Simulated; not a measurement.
# Co4Pr2Si4, LDA: a self-consistent calculation at fixed positions

Program: an electronic-structure code (development build), plane waves with its own PAW datasets. The cell is a known structure type with other elements put in, at an estimated volume. It was generated, and needn't be a real material.

## Input

Lengths are in Å, energies in eV and positions fractional. Keys for the starting density, mixing and convergence are left out.

```yaml
crystal:
  lattice:
    - [0.0, 4.04381822, 0.0]
    - [8.08763645, 0.0, 0.0]
    - [2.02190861, 2.02190861, -4.87342339]
  atoms:
    - { symbol: Co, position: [0.75, 0.125, 0.5], spin: 3.0 }
    - { symbol: Co, position: [0.75, 0.625, 0.5], spin: 3.0 }
    - { symbol: Co, position: [0.25, 0.375, 0.5], spin: 3.0 }
    - { symbol: Co, position: [0.25, 0.875, 0.5], spin: 3.0 }
    - { symbol: Pr, position: [0.0, 0.0, 0.0], spin: -2.0 }
    - { symbol: Pr, position: [0.0, 0.5, 0.0], spin: -2.0 }
    - { symbol: Si, position: [0.372, 0.186, 0.256] }
    - { symbol: Si, position: [0.372, 0.686, 0.256] }
    - { symbol: Si, position: [0.628, 0.314, 0.744] }
    - { symbol: Si, position: [0.628, 0.814, 0.744] }
kpoints:
  mp_grid: { grid: [5, 3, 4], shift: [0.5, 0.0, 0.0] }
magnetization:
  spin_polarized: true
scf:
  occupations: { method: fermi_dirac }
  lower_state_search: "off"
hamiltonian:
  pseudopotentials: { kind: paw }
  xc: lda
basis:
  ecutwfc: 420
```

## Result

- Free energy: -36197.2935 eV per cell, -3619.7293 eV per atom (its zero depends on the PAW datasets)
- Energy extrapolated to zero smearing: -36196.8703 eV per cell
- Valence electrons: 110
- k-points at the start of the run: 31
- Spin: collinear
- Total spin moment of the cell: about -4.0 μB

Electrons near each atom are the smooth valence density's integral over a sphere (radii in Å: Co 1.39, Pr 1.40, Si 1.40). The spheres may overlap, only waves up to 11 Å⁻¹ are summed, and the values aren't ionic charges. The spin moments are the program's own, from other spheres that don't overlap.

| Atom | Electrons | Spin moment, μB |
|---|---|---|
| Co 1 | 16.87 | 0.01 |
| Co 2 | 16.87 | 0.01 |
| Co 3 | 16.87 | 0.01 |
| Co 4 | 16.87 | 0.01 |
| Pr 5 | 10.44 | -1.89 |
| Pr 6 | 10.44 | -1.89 |
| Si 7 | 3.64 | 0.00 |
| Si 8 | 3.64 | 0.00 |
| Si 9 | 3.64 | 0.00 |
| Si 10 | 3.64 | 0.00 |

Long-wave Fourier components of the smooth valence density, as its integral over the cell times exp(-iG·r), in electrons:

| h k l | d, Å | Re | Im |
|---|---|---|---|
| 0 0 1 | 4.873 | -42.3 | 0.00 |
| 0 2 0 | 3.735 | 9.72 | 0.00 |
| 1 0 1 | 3.735 | 9.72 | 0.00 |
| 1 0 0 | 3.735 | 9.72 | 0.00 |
| 0 2 1 | 3.735 | 9.72 | 0.00 |
| 1 2 1 | 2.859 | -35.2 | 0.00 |
| 1 -2 0 | 2.859 | -35.2 | 0.00 |
| 0 2 -1 | 2.533 | 10.2 | 0.00 |
| 1 0 2 | 2.533 | 10.2 | 0.00 |
| 1 0 -1 | 2.533 | 10.2 | 0.00 |
| 0 2 2 | 2.533 | 10.2 | 0.00 |
| 1 2 0 | 2.466 | 52.7 | 0.00 |
| 1 -2 1 | 2.466 | 52.7 | 0.00 |
| 1 2 2 | 2.466 | 52.7 | 0.00 |

This state isn't known to be the ground state. An open f shell has many self-consistent states, and a run often ends in a higher one.
